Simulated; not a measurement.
# Cu3NbS4, PBE: a self-consistent calculation at fixed positions

Program: an electronic-structure code (development build), plane waves with its own PAW datasets. The cell is strained, with displaced atoms. It was generated, and needn't be a real material.

## Input

Lengths are in Å, energies in eV and positions fractional. Keys for the starting density, mixing and convergence are left out.

```yaml
crystal:
  lattice:
    - [5.606011, -0.124542, -0.074938]
    - [-0.124542, 5.339085, -0.106301]
    - [-0.074938, -0.106301, 5.53681]
  atoms:
    - { symbol: Cu, position: [0.493866, 0.058167, 0.979249], spin: 1, spin_axis: [0.99966, -0.02221, -0.01336] }
    - { symbol: Cu, position: [0.951117, 0.488861, 0.003564], spin: 1, spin_axis: [0.99966, -0.02221, -0.01336] }
    - { symbol: Cu, position: [0.98638, 0.933917, 0.526151], spin: 1, spin_axis: [0.99966, -0.02221, -0.01336] }
    - { symbol: Nb, position: [0.009905, 0.946668, 0.985063], spin: 1, spin_axis: [0.99966, -0.02221, -0.01336] }
    - { symbol: S, position: [0.263722, 0.248684, 0.216517] }
    - { symbol: S, position: [0.249717, 0.76284, 0.764771] }
    - { symbol: S, position: [0.754668, 0.706913, 0.220197] }
    - { symbol: S, position: [0.764053, 0.21284, 0.768308] }
kpoints:
  mp_grid: { grid: [3, 4, 3], shift: [0.5, 0.0, 0.5] }
magnetization:
  noncollinear: true
  spin_orbit: false
scf:
  occupations: { method: fermi_dirac }
hamiltonian:
  pseudopotentials: { kind: paw }
  xc: pbe
basis:
  ecutwfc: 420
```

## Result

The moments were held by a constraint that the input above leaves out: spin_locking {"lock_directions": true}.

- Free energy: -28039.0301 eV per cell, -3504.8788 eV per atom (its zero depends on the PAW datasets)
- Energy extrapolated to zero smearing: -28039.0298 eV per cell
- Valence electrons: 94
- k-points at the start of the run: 19
- Spin: spinor wavefunctions, with every site's spin moment under 0.01 μB

Electrons near each atom are the smooth valence density's integral over a sphere (radii in Å: Cu 1.40, Nb 1.40, S 1.32). The spheres may overlap, only waves up to 11 Å⁻¹ are summed, and the values aren't ionic charges.

| Atom | Electrons |
|---|---|
| Cu 1 | 19.04 |
| Cu 2 | 19.20 |
| Cu 3 | 18.71 |
| Nb 4 | 11.98 |
| S 5 | 5.43 |
| S 6 | 5.73 |
| S 7 | 5.62 |
| S 8 | 5.69 |

Long-wave Fourier components of the smooth valence density, as the integral over the cell of the density times exp(-iG·r), in electrons:

| h k l | d, Å | Re | Im |
|---|---|---|---|
| 1 0 0 | 5.600 | 27.1 | 5.41 |
| 0 0 1 | 5.532 | 30.6 | 5.78 |
| 0 1 0 | 5.332 | 24.6 | 2.88 |
| 1 0 -1 | 3.992 | -7.84 | 0.77 |
| 1 -1 0 | 3.954 | -7.14 | -19.3 |
| 0 1 -1 | 3.918 | -6.72 | -18.1 |
| 1 0 1 | 3.881 | -7.74 | 3.89 |
| 1 1 0 | 3.775 | -7.75 | 8.83 |
| 0 1 1 | 3.764 | -8.40 | -3.00 |
| 1 -1 1 | 3.232 | -35.0 | -17.4 |
| 1 -1 -1 | 3.202 | -34.9 | 2.10 |
| 1 1 -1 | 3.189 | -31.6 | -18.5 |
| 1 1 1 | 3.052 | -36.6 | 5.97 |
| 2 0 0 | 2.800 | 36.5 | 11.8 |
